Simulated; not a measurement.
# Ce2S4KRb, PBE: a self-consistent calculation at fixed positions

Program: an electronic-structure code (development build), plane waves with its own PAW datasets. The cell is a crystal's, with a point defect. It was generated, and needn't be a real material.

## Input

Lengths are in Å, energies in eV and positions fractional. Keys for the starting density, mixing and convergence are left out.

```yaml
crystal:
  lattice:
    - [6.453188, 3.652734, -0.03652]
    - [-2.107217, 3.57679, 0.007944]
    - [-0.061777, -2.40375, 7.783027]
  atoms:
    - { symbol: Ce, position: [0.244645, 0.713587, 0.50847] }
    - { symbol: Ce, position: [0.719446, 0.249878, 0.502549] }
    - { symbol: S, position: [0.109345, 0.429151, 0.722512] }
    - { symbol: S, position: [0.579731, 0.797877, 0.701254] }
    - { symbol: S, position: [0.394906, 0.170614, 0.258153] }
    - { symbol: S, position: [0.878478, 0.641812, 0.305146] }
    - { symbol: K, position: [0.012403, 0.044372, 0.022286] }
    - { symbol: Rb, position: [0.481086, 0.507246, 0.975361] }
kpoints:
  mp_grid: { grid: [3, 5, 3], shift: [0.0, 0.0, 0.0] }
magnetization:
  spin_polarized: false
scf:
  occupations: { method: fermi_dirac }
  lower_state_search: "off"
hamiltonian:
  pseudopotentials: { kind: paw }
  xc: pbe
total_charge: 1
basis:
  ecutwfc: 420
```

## Result

- Free energy: -21584.6733 eV per cell, -2698.0842 eV per atom (its zero depends on the PAW datasets)
- Energy extrapolated to zero smearing: -21584.4751 eV per cell
- Valence electrons: 65
- k-points at the start of the run: 23
- Spin: not polarised

Electrons near each atom are the smooth valence density's integral over a sphere (radii in Å: Ce 1.40, S 1.32, K 1.40, Rb 1.40). The spheres may overlap, only waves up to 11 Å⁻¹ are summed, and the values aren't ionic charges.

| Atom | Electrons |
|---|---|
| Ce 1 | 9.19 |
| Ce 2 | 9.14 |
| S 3 | 5.26 |
| S 4 | 5.35 |
| S 5 | 5.23 |
| S 6 | 5.23 |
| K 7 | 7.81 |
| Rb 8 | 7.49 |

Long-wave Fourier components of the smooth valence density, as its integral over the cell times exp(-iG·r), in electrons:

| h k l | d, Å | Re | Im |
|---|---|---|---|
| 0 0 1 | 7.781 | -9.18 | 0.71 |
| 1 0 0 | 7.311 | -2.20 | -2.14 |
| 1 0 -1 | 5.834 | -0.05 | -0.55 |
| 1 0 1 | 4.934 | 2.74 | -4.03 |
| 0 1 0 | 4.014 | -4.20 | 0.08 |
| 0 1 -1 | 4.007 | 6.02 | 0.74 |
| 0 0 2 | 3.890 | 10.5 | -1.59 |
| 1 0 -2 | 3.699 | 2.12 | 0.92 |
| 2 0 0 | 3.656 | 3.16 | -1.83 |
| 1 -1 0 | 3.609 | -0.63 | 1.71 |
| 1 1 -1 | 3.554 | -0.99 | -5.03 |
| 2 0 -1 | 3.543 | 8.42 | 1.96 |
| 1 -1 1 | 3.475 | 8.81 | -0.28 |
| 1 1 0 | 3.434 | 9.21 | 1.16 |

This state isn't known to be the ground state.
